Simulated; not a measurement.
# Ba2Te2, a composed functional: a self-consistent calculation at fixed positions

Program: an electronic-structure code (development build), plane waves with its own PAW datasets. The cell is strained, with displaced atoms. It was generated, and needn't be a real material.

## Input

Lengths are in Å, energies in eV and positions fractional. Keys for the starting density, mixing and convergence are left out.

```yaml
crystal:
  lattice:
    - [-3.356578, 6.745022, 3.41057]
    - [3.334415, 0.002774, 3.382858]
    - [3.312483, 3.33811, 0.024706]
  atoms:
    - { symbol: Ba, position: [0.00582, 0.011825, 0.98744] }
    - { symbol: Ba, position: [0.497862, 0.488951, 0.997282] }
    - { symbol: Te, position: [0.247749, 0.749935, 0.490544] }
    - { symbol: Te, position: [0.758574, 0.269222, 0.500493] }
kpoints:
  mp_grid: { grid: [1, 3, 3], shift: [0, 0, 0] }
magnetization:
  spin_polarized: false
scf:
  occupations: { method: fermi_dirac }
hamiltonian:
  pseudopotentials: { kind: paw }
  xc:
    exchange: pbe
    correlation: pbe
    exx: { coeff: 0.315, omega: 0.195 }
basis:
  ecutwfc: 420
```

## Result

The hybrid ran on the mesh above. Its free energy and density were then corrected to a 3×5×5 mesh, by adding the change that a PBE run showed between the two meshes.

- Free energy: -25890.1180 eV per cell, -6472.5295 eV per atom (its zero depends on the PAW datasets)
- Valence electrons: 52
- k-points at the start of the run: 5
- Spin: not polarised

Electrons near each atom are the smooth valence density's integral over a sphere (radii in Å: Ba 1.40, Te 1.40). The spheres may overlap, only waves up to 11 Å⁻¹ are summed, and the values aren't ionic charges.

| Atom | Electrons |
|---|---|
| Ba 1 | 7.40 |
| Ba 2 | 7.38 |
| Te 3 | 14.30 |
| Te 4 | 14.28 |

Long-wave Fourier components of the smooth valence density, as its integral over the cell times exp(-iG·r), in electrons:

| h k l | d, Å | Re | Im |
|---|---|---|---|
| 1 0 0 | 7.791 | 1.01 | -0.41 |
| 0 1 0 | 4.060 | -1.43 | -0.67 |
| 1 0 1 | 4.021 | -1.54 | 0.05 |
| 0 1 1 | 4.020 | 2.20 | -0.50 |
| 2 0 0 | 3.896 | -13.0 | 0.68 |
| 1 1 1 | 3.878 | -12.8 | 1.53 |
| 1 -1 0 | 3.874 | -13.0 | -1.02 |
| 0 0 1 | 3.841 | -13.0 | -0.17 |
| 1 1 0 | 3.377 | 29.0 | -1.79 |
| 2 0 1 | 3.354 | 28.9 | -0.04 |
| 1 -1 -1 | 3.329 | 28.8 | -0.20 |
| 2 1 1 | 3.100 | -3.06 | -0.44 |
| 2 -1 0 | 3.079 | -0.13 | 0.16 |
| 1 0 -1 | 3.062 | -0.07 | -0.39 |

This state isn't known to be the ground state.
